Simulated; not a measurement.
# Ga12, PBE: a self-consistent calculation at fixed positions

Program: an electronic-structure code (development build), plane waves with its own PAW datasets. The cell is a known structure type with other elements put in, then strained and with its atoms displaced. It was generated, and needn't be a real material.

## Input

Lengths are in Å, energies in eV and positions fractional. Keys for the starting density, mixing and convergence are left out.

```yaml
crystal:
  lattice:
    - [6.757845, -0.083932, -0.081114]
    - [-3.45161, 5.955598, 0.001769]
    - [-0.020708, -3.980608, 5.805556]
  atoms:
    - { symbol: Ga, position: [0.008802, 0.674097, 0.660219] }
    - { symbol: Ga, position: [0.999155, 0.012871, 0.661119] }
    - { symbol: Ga, position: [0.670958, 0.646123, 0.648945] }
    - { symbol: Ga, position: [0.99222, 0.344495, 0.317154] }
    - { symbol: Ga, position: [0.357857, 0.348373, 0.294061] }
    - { symbol: Ga, position: [0.999435, 0.984302, 0.329669] }
    - { symbol: Ga, position: [0.206529, 0.849634, 0.073705] }
    - { symbol: Ga, position: [0.226048, 0.453649, 0.074113] }
    - { symbol: Ga, position: [0.607804, 0.804913, 0.028689] }
    - { symbol: Ga, position: [0.766282, 0.162567, 0.91935] }
    - { symbol: Ga, position: [0.385995, 0.167392, 0.947569] }
    - { symbol: Ga, position: [0.790696, 0.58898, 0.941062] }
kpoints:
  mp_grid: { grid: [4, 4, 3], shift: [0.0, 0.5, 0.5] }
magnetization:
  spin_polarized: false
scf:
  occupations: { method: fermi_dirac }
  lower_state_search: "off"
hamiltonian:
  pseudopotentials: { kind: paw }
  xc: pbe
basis:
  ecutwfc: 420
```

## Result

- Free energy: -45391.6061 eV per cell, -3782.6338 eV per atom (its zero depends on the PAW datasets)
- Energy extrapolated to zero smearing: -45391.5709 eV per cell
- Valence electrons: 156
- k-points at the start of the run: 24
- Spin: not polarised

Electrons near each atom are the smooth valence density's integral over a sphere (radii in Å: Ga 1.40). The spheres may overlap, only waves up to 11 Å⁻¹ are summed, and the values aren't ionic charges.

| Atom | Electrons |
|---|---|
| Ga 1 | 12.58 |
| Ga 2 | 12.50 |
| Ga 3 | 12.57 |
| Ga 4 | 12.37 |
| Ga 5 | 12.63 |
| Ga 6 | 12.46 |
| Ga 7 | 12.35 |
| Ga 8 | 12.36 |
| Ga 9 | 12.26 |
| Ga 10 | 12.17 |
| Ga 11 | 12.43 |
| Ga 12 | 12.50 |

Long-wave Fourier components of the smooth valence density, as its integral over the cell times exp(-iG·r), in electrons:

| h k l | d, Å | Re | Im |
|---|---|---|---|
| 0 0 1 | 5.778 | 31.1 | -1.81 |
| 1 -1 0 | 5.635 | 27.8 | -5.29 |
| 0 1 -1 | 5.619 | 23.0 | -5.13 |
| 1 0 0 | 5.458 | 24.4 | 0.94 |
| 1 0 -1 | 4.885 | 5.21 | -2.82 |
| 1 -1 1 | 4.861 | 3.45 | -0.72 |
| 0 1 0 | 4.853 | -0.87 | 3.65 |
| 1 -1 -1 | 3.523 | -36.3 | 1.98 |
| 0 1 -2 | 3.518 | -36.3 | 4.82 |
| 1 -2 1 | 3.442 | -17.3 | -8.44 |
| 1 0 1 | 3.427 | -48.8 | -3.00 |
| 2 -1 0 | 3.377 | -14.1 | -0.63 |
| 1 1 -1 | 3.368 | -17.2 | 3.31 |
| 1 0 -2 | 3.013 | -8.79 | 8.07 |

This state isn't known to be the ground state.
